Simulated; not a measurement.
# S4CdIn2, r2SCAN: a self-consistent calculation at fixed positions

Program: an electronic-structure code (development build), plane waves with its own PAW datasets. The cell is a known structure type with other elements put in, at an estimated volume. It was generated, and needn't be a real material.

## Input

Lengths are in Å, energies in eV and positions fractional. Keys for the starting density, mixing and convergence are left out.

```yaml
crystal:
  lattice:
    - [0.0, 5.537907, 0.0]
    - [5.537907, 0.0, 0.0]
    - [2.768954, 2.768954, -5.668573]
  atoms:
    - { symbol: S, position: [0.367, 0.407, 0.726] }
    - { symbol: S, position: [0.593, 0.093, 0.274] }
    - { symbol: S, position: [0.907, 0.867, 0.726] }
    - { symbol: S, position: [0.133, 0.633, 0.274] }
    - { symbol: Cd, position: [0.0, 0.0, 0.0] }
    - { symbol: In, position: [0.75, 0.25, 0.5] }
    - { symbol: In, position: [0.5, 0.5, 0.0] }
kpoints:
  mp_grid: { grid: [4, 4, 3], shift: [0.0, 0.0, 0.5] }
magnetization:
  spin_polarized: false
scf:
  occupations: { method: fermi_dirac }
  lower_state_search: "off"
hamiltonian:
  pseudopotentials: { kind: paw }
  xc: r2scan
basis:
  ecutwfc: 500
```

## Result

- Free energy: -23120.3862 eV per cell, -3302.9123 eV per atom (its zero depends on the PAW datasets)
- Energy extrapolated to zero smearing: -23120.3862 eV per cell
- Valence electrons: 70
- k-points at the start of the run: 26
- Spin: not polarised

Electrons near each atom are the smooth valence density's integral over a sphere (radii in Å: S 1.32, Cd 1.40, In 1.40). The spheres may overlap, only waves up to 11 Å⁻¹ are summed, and the values aren't ionic charges.

| Atom | Electrons |
|---|---|
| S 1 | 5.35 |
| S 2 | 5.35 |
| S 3 | 5.35 |
| S 4 | 5.35 |
| Cd 5 | 18.81 |
| In 6 | 11.51 |
| In 7 | 11.46 |

Long-wave Fourier components of the smooth valence density, as the integral over the cell of the density times exp(-iG·r), in electrons:

| h k l | d, Å | Re | Im |
|---|---|---|---|
| 0 0 1 | 5.669 | 14.6 | 0.00 |
| 0 1 0 | 4.976 | 6.72 | -8.45 |
| 0 1 1 | 4.976 | 6.72 | 8.45 |
| 1 0 0 | 4.976 | 6.72 | 8.45 |
| 1 0 1 | 4.976 | 6.72 | -8.45 |
| 1 -1 0 | 3.916 | 15.2 | 0.00 |
| 1 1 1 | 3.916 | 15.2 | 0.00 |
| 1 1 0 | 3.222 | 30.0 | 11.7 |
| 1 1 2 | 3.222 | 30.0 | -11.7 |
| 1 -1 1 | 3.222 | 30.0 | 11.7 |
| 1 -1 -1 | 3.222 | 30.0 | -11.7 |
| 0 1 -1 | 3.122 | 6.08 | 8.38 |
| 1 0 -1 | 3.122 | 6.08 | -8.38 |
| 0 1 2 | 3.122 | 6.08 | -8.38 |

This state isn't known to be the ground state.
